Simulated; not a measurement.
# BaSi, PBE: a self-consistent calculation at fixed positions

Program: an electronic-structure code (development build), plane waves with its own PAW datasets. The system is an isolated atom, molecule or cluster in a periodic box.

## Input

Lengths are in Å, energies in eV and positions fractional. Keys for the starting density, mixing and convergence are left out.

```yaml
crystal:
  lattice:
    - [8.887178, 0.0, 0.0]
    - [0.0, 9.256665, 0.0]
    - [0.0, 0.0, 5.880085]
  atoms:
    - { symbol: Ba, position: [0.515924, 0.94498, 0.352512] }
    - { symbol: Si, position: [0.835614, 0.639648, 0.395454] }
kpoints:
  mp_grid: { grid: [1, 1, 1], shift: [0.0, 0.0, 0.0] }
magnetization:
  spin_polarized: false
scf:
  occupations: { method: fermi_dirac }
  lower_state_search: "off"
hamiltonian:
  pseudopotentials: { kind: paw }
  xc: pbe
basis:
  ecutwfc: 420
```

## Result

- Free energy: -6580.4302 eV per cell, -3290.2151 eV per atom (its zero depends on the PAW datasets)
- Energy extrapolated to zero smearing: -6580.2575 eV per cell
- Valence electrons: 14
- k-points at the start of the run: 1
- Spin: not polarised

Electrons near each atom are the smooth valence density's integral over a sphere (radii in Å: Ba 1.40, Si 1.40). The spheres may overlap, only waves up to 11 Å⁻¹ are summed, and the values aren't ionic charges.

| Atom | Electrons |
|---|---|
| Ba 1 | 7.23 |
| Si 2 | 2.59 |

Long-wave Fourier components of the smooth valence density, as its integral over the cell times exp(-iG·r), in electrons:

| h k l | d, Å | Re | Im |
|---|---|---|---|
| 0 1 0 | 9.257 | 5.68 | 5.68 |
| 1 0 0 | 8.887 | -6.51 | 3.92 |
| 1 1 0 | 6.411 | -10.1 | -2.26 |
| 1 -1 0 | 6.411 | -5.46 | 0.43 |
| 0 0 1 | 5.880 | -6.38 | -7.15 |
| 0 1 1 | 4.963 | 0.80 | -6.34 |
| 0 1 -1 | 4.963 | -4.98 | 0.68 |
| 1 0 1 | 4.904 | 4.39 | 1.83 |
| 1 0 -1 | 4.904 | 0.68 | -6.07 |
| 0 2 0 | 4.628 | 4.18 | 1.78 |
| 2 0 0 | 4.444 | 4.69 | 0.53 |
| 1 1 1 | 4.333 | 3.60 | 6.60 |
| 1 1 -1 | 4.333 | 6.14 | -4.48 |
| 1 -1 1 | 4.333 | 2.96 | 3.51 |

This state isn't known to be the ground state.
